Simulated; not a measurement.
# H4La4S4Rb2, a composed functional: a self-consistent calculation at fixed positions

Program: an electronic-structure code (development build), plane waves with its own PAW datasets. The cell is a stack of two films. It was generated, and needn't be a real material.

## Input

Lengths are in Å, energies in eV and positions fractional. Keys for the starting density, mixing and convergence are left out.

```yaml
crystal:
  lattice:
    - [4.238918, 0.021742, -0.152472]
    - [2.100628, -3.600482, -0.15431]
    - [-0.837531, 0.495206, 22.548734]
  atoms:
    - { symbol: H, position: [0.769345, 0.640069, 0.095223] }
    - { symbol: H, position: [0.17266, 0.923789, 0.232087] }
    - { symbol: H, position: [0.121318, 0.965209, 0.030872] }
    - { symbol: H, position: [0.458399, 0.325016, 0.17091] }
    - { symbol: La, position: [0.374817, 0.301331, 0.079155] }
    - { symbol: La, position: [0.701701, 0.627987, 0.209636] }
    - { symbol: La, position: [0.180548, 0.585875, 0.49747] }
    - { symbol: La, position: [0.615283, 0.847511, 0.866597] }
    - { symbol: S, position: [0.552805, 0.898962, 0.575175] }
    - { symbol: S, position: [0.931741, 0.268302, 0.930979] }
    - { symbol: S, position: [0.872945, 0.245679, 0.425867] }
    - { symbol: S, position: [0.195232, 0.577934, 0.791562] }
    - { symbol: Rb, position: [0.563969, 0.859957, 0.335894] }
    - { symbol: Rb, position: [0.887882, 0.247547, 0.684922] }
kpoints:
  mp_grid: { grid: [5, 5, 1], shift: [0.0, 0.5, 0.0] }
magnetization:
  spin_polarized: false
scf:
  occupations: { method: fermi_dirac, width: 0.0519 }
  lower_state_search: "off"
hamiltonian:
  pseudopotentials: { kind: paw }
  xc: { exchange: { rpbe: 0.21, slater: 0.79 }, correlation: lyp }
basis:
  ecutwfc: 420
```

## Result

- Free energy: -34083.8312 eV per cell, -2434.5594 eV per atom (its zero depends on the PAW datasets)
- Energy extrapolated to zero smearing: -34083.8162 eV per cell
- Valence electrons: 90
- k-points at the start of the run: 13
- Spin: not polarised

Electrons near each atom are the smooth valence density's integral over a sphere (radii in Å: H 0.66, La 1.40, S 1.32, Rb 1.40). The spheres may overlap, only waves up to 11 Å⁻¹ are summed, and the values aren't ionic charges.

| Atom | Electrons |
|---|---|
| H 1 | 0.64 |
| H 2 | 0.65 |
| H 3 | 0.58 |
| H 4 | 0.70 |
| La 5 | 8.16 |
| La 6 | 8.28 |
| La 7 | 8.15 |
| La 8 | 8.23 |
| S 9 | 5.23 |
| S 10 | 5.32 |
| S 11 | 5.35 |
| S 12 | 5.28 |
| Rb 13 | 7.53 |
| Rb 14 | 7.44 |

Long-wave Fourier components of the smooth valence density, as its integral over the cell times exp(-iG·r), in electrons:

| h k l | d, Å | Re | Im |
|---|---|---|---|
| 0 0 1 | 22.488 | -0.69 | -1.50 |
| 0 0 2 | 11.244 | 1.24 | 3.11 |
| 0 0 3 | 7.496 | -11.9 | 0.41 |
| 0 0 4 | 5.622 | -3.95 | 0.11 |
| 0 0 5 | 4.497 | -8.33 | -5.80 |
| 0 0 6 | 3.748 | 0.25 | -10.2 |
| 1 0 0 | 3.670 | -3.91 | 6.49 |
| 1 0 -1 | 3.646 | -4.96 | -8.22 |
| 1 1 -1 | 3.632 | -1.15 | -4.21 |
| 1 1 0 | 3.629 | -8.78 | -6.07 |
| 0 1 0 | 3.609 | -3.32 | 1.89 |
| 1 0 1 | 3.599 | -1.67 | 7.73 |
| 0 1 -1 | 3.588 | -4.76 | -5.71 |
| 1 1 -2 | 3.543 | -2.53 | 10.1 |

This state isn't known to be the ground state.
